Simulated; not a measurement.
# Cl4Mo8, PBE: a self-consistent calculation at fixed positions

Program: an electronic-structure code (development build), plane waves with its own PAW datasets. The cell is a known structure type with other elements put in, at an estimated volume. It was generated, and needn't be a real material.

## Input

Lengths are in Å, energies in eV and positions fractional. Keys for the starting density, mixing and convergence are left out.

```yaml
crystal:
  lattice:
    - [5.484671, 0.0, 0.0]
    - [0.0, 6.97891, 0.0]
    - [0.0, 0.0, 6.034875]
  atoms:
    - { symbol: Cl, position: [0.0, 0.375, 0.25] }
    - { symbol: Cl, position: [0.5, 0.125, 0.75] }
    - { symbol: Cl, position: [0.0, 0.625, 0.75] }
    - { symbol: Cl, position: [0.5, 0.875, 0.25] }
    - { symbol: Mo, position: [0.245, 0.125, 0.083] }
    - { symbol: Mo, position: [0.255, 0.375, 0.583] }
    - { symbol: Mo, position: [0.745, 0.375, 0.917] }
    - { symbol: Mo, position: [0.755, 0.125, 0.417] }
    - { symbol: Mo, position: [0.755, 0.875, 0.917] }
    - { symbol: Mo, position: [0.745, 0.625, 0.417] }
    - { symbol: Mo, position: [0.255, 0.625, 0.083] }
    - { symbol: Mo, position: [0.245, 0.875, 0.583] }
kpoints:
  mp_grid: { grid: [4, 3, 3], shift: [0.5, 0.0, 0.0] }
magnetization:
  spin_polarized: false
scf:
  occupations: { method: cold, width: 0.0441 }
  lower_state_search: "off"
hamiltonian:
  pseudopotentials: { kind: paw }
  xc: pbe
basis:
  ecutwfc: 420
```

## Result

- Free energy: -43949.3452 eV per cell, -3662.4454 eV per atom (its zero depends on the PAW datasets)
- Energy extrapolated to zero smearing: -43949.3454 eV per cell
- Valence electrons: 140
- k-points at the start of the run: 8
- Spin: not polarised

Electrons near each atom are the smooth valence density's integral over a sphere (radii in Å: Cl 1.28, Mo 1.40). The spheres may overlap, only waves up to 11 Å⁻¹ are summed, and the values aren't ionic charges.

| Atom | Electrons |
|---|---|
| Cl 1 | 6.68 |
| Cl 2 | 6.68 |
| Cl 3 | 6.68 |
| Cl 4 | 6.68 |
| Mo 5 | 12.43 |
| Mo 6 | 12.43 |
| Mo 7 | 12.43 |
| Mo 8 | 12.43 |
| Mo 9 | 12.43 |
| Mo 10 | 12.43 |
| Mo 11 | 12.43 |
| Mo 12 | 12.43 |

Long-wave Fourier components of the smooth valence density, as its integral over the cell times exp(-iG·r), in electrons:

| h k l | d, Å | Re | Im |
|---|---|---|---|
| 1 1 0 | 4.312 | -11.5 | 0.00 |
| 1 -1 0 | 4.312 | -11.5 | 0.00 |
| 1 1 1 | 3.509 | -12.0 | 0.00 |
| 1 1 -1 | 3.509 | 12.0 | 0.00 |
| 1 -1 1 | 3.509 | 12.0 | 0.00 |
| 1 -1 -1 | 3.509 | -12.0 | 0.00 |
| 0 2 0 | 3.490 | -0.10 | 0.00 |
| 0 2 1 | 3.021 | -17.2 | 0.00 |
| 0 2 -1 | 3.021 | 17.2 | 0.00 |
| 0 0 2 | 3.017 | 17.4 | 0.00 |
| 2 0 0 | 2.742 | -43.3 | 0.00 |
| 1 2 1 | 2.646 | -46.1 | 0.00 |
| 1 2 -1 | 2.646 | -46.1 | 0.00 |
| 1 -2 1 | 2.646 | 46.1 | 0.00 |

This state isn't known to be the ground state.
